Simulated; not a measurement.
# F6FeNb, PBE +U: a self-consistent calculation at fixed positions

Program: an electronic-structure code (development build), plane waves with its own PAW datasets. The cell matches entry 1000243 of the Crystallography Open Database, at 0.968 times its volume per atom.

## Input

Lengths are in Å, energies in eV and positions fractional. Keys for the starting density, mixing and convergence are left out.

```yaml
crystal:
  lattice:
    - [2.68124311, 1.54801832, 4.64080981]
    - [-2.68124311, 1.54801832, 4.64080981]
    - [0.0, -3.09603663, 4.64080981]
  atoms:
    - { symbol: F, position: [0.3454, 0.1687, 0.7457] }
    - { symbol: F, position: [0.7457, 0.3454, 0.1687] }
    - { symbol: F, position: [0.1687, 0.7457, 0.3454] }
    - { symbol: F, position: [0.6546, 0.8313, 0.2543] }
    - { symbol: F, position: [0.2543, 0.6546, 0.8313] }
    - { symbol: F, position: [0.8313, 0.2543, 0.6546] }
    - { symbol: Fe, position: [0.0, 0.0, 0.0] }
    - { symbol: Nb, position: [0.5, 0.5, 0.5] }
kpoints:
  mp_grid: { grid: [4, 4, 4], shift: [0.0, 0.0, 0.0] }
magnetization:
  spin_polarized: true
scf:
  occupations: { method: fermi_dirac }
hamiltonian:
  pseudopotentials: { kind: paw }
  xc: pbe
  hubbard:
    projectors: all-electron-ortho-atomic
    sites: [{ species: Fe, l: d, u_eff: 2.26 }]
basis:
  ecutwfc: 420
```

## Result

- Free energy: -13886.4221 eV per cell, -1735.8028 eV per atom (its zero depends on the PAW datasets)
- Energy extrapolated to zero smearing: -13886.3510 eV per cell
- Valence electrons: 71
- k-points at the start of the run: 36 (the crystal's symmetry wasn't imposed)
- Spin: collinear
- Total spin moment of the cell: about 3.0 μB

Electrons near each atom are the smooth valence density's integral over a sphere (radii in Å: F 0.96, Fe 1.40, Nb 1.40). The spheres may overlap, only waves up to 11 Å⁻¹ are summed, and the values aren't ionic charges. The spin moments are the program's own, from other spheres that don't overlap.

| Atom | Electrons | Spin moment, μB |
|---|---|---|
| F 1 | 6.77 | 0.02 |
| F 2 | 6.77 | 0.02 |
| F 3 | 6.77 | 0.02 |
| F 4 | 6.77 | 0.02 |
| F 5 | 6.77 | 0.02 |
| F 6 | 6.77 | 0.02 |
| Fe 7 | 15.45 | 3.35 |
| Nb 8 | 12.17 | -0.41 |

Eigenvalues of the Hubbard occupation matrices (spin up; spin down):

- Fe 7 3d: 0.99 0.99 1.00 1.00 1.00; 0.06 0.08 0.09 0.13 0.97

Long-wave Fourier components of the smooth valence density, as its integral over the cell times exp(-iG·r), in electrons:

| h k l | d, Å | Re | Im |
|---|---|---|---|
| 1 1 1 | 4.641 | 1.79 | 0.00 |
| 0 0 1 | 4.405 | 2.90 | 0.00 |
| 0 1 0 | 4.405 | 2.90 | 0.00 |
| 1 0 0 | 4.405 | 2.92 | 0.00 |
| 1 1 0 | 3.863 | 29.4 | 0.00 |
| 0 1 1 | 3.863 | 29.4 | 0.00 |
| 1 0 1 | 3.863 | 29.4 | 0.00 |
| 1 1 2 | 2.785 | 9.76 | 0.00 |
| 1 2 1 | 2.785 | 9.74 | 0.00 |
| 2 1 1 | 2.785 | 9.79 | 0.00 |
| 0 1 -1 | 2.681 | 3.66 | 0.00 |
| 1 0 -1 | 2.681 | 3.64 | 0.00 |
| 1 -1 0 | 2.681 | 3.68 | 0.00 |
| 2 2 1 | 2.388 | 4.92 | 0.00 |

This state isn't known to be the ground state.
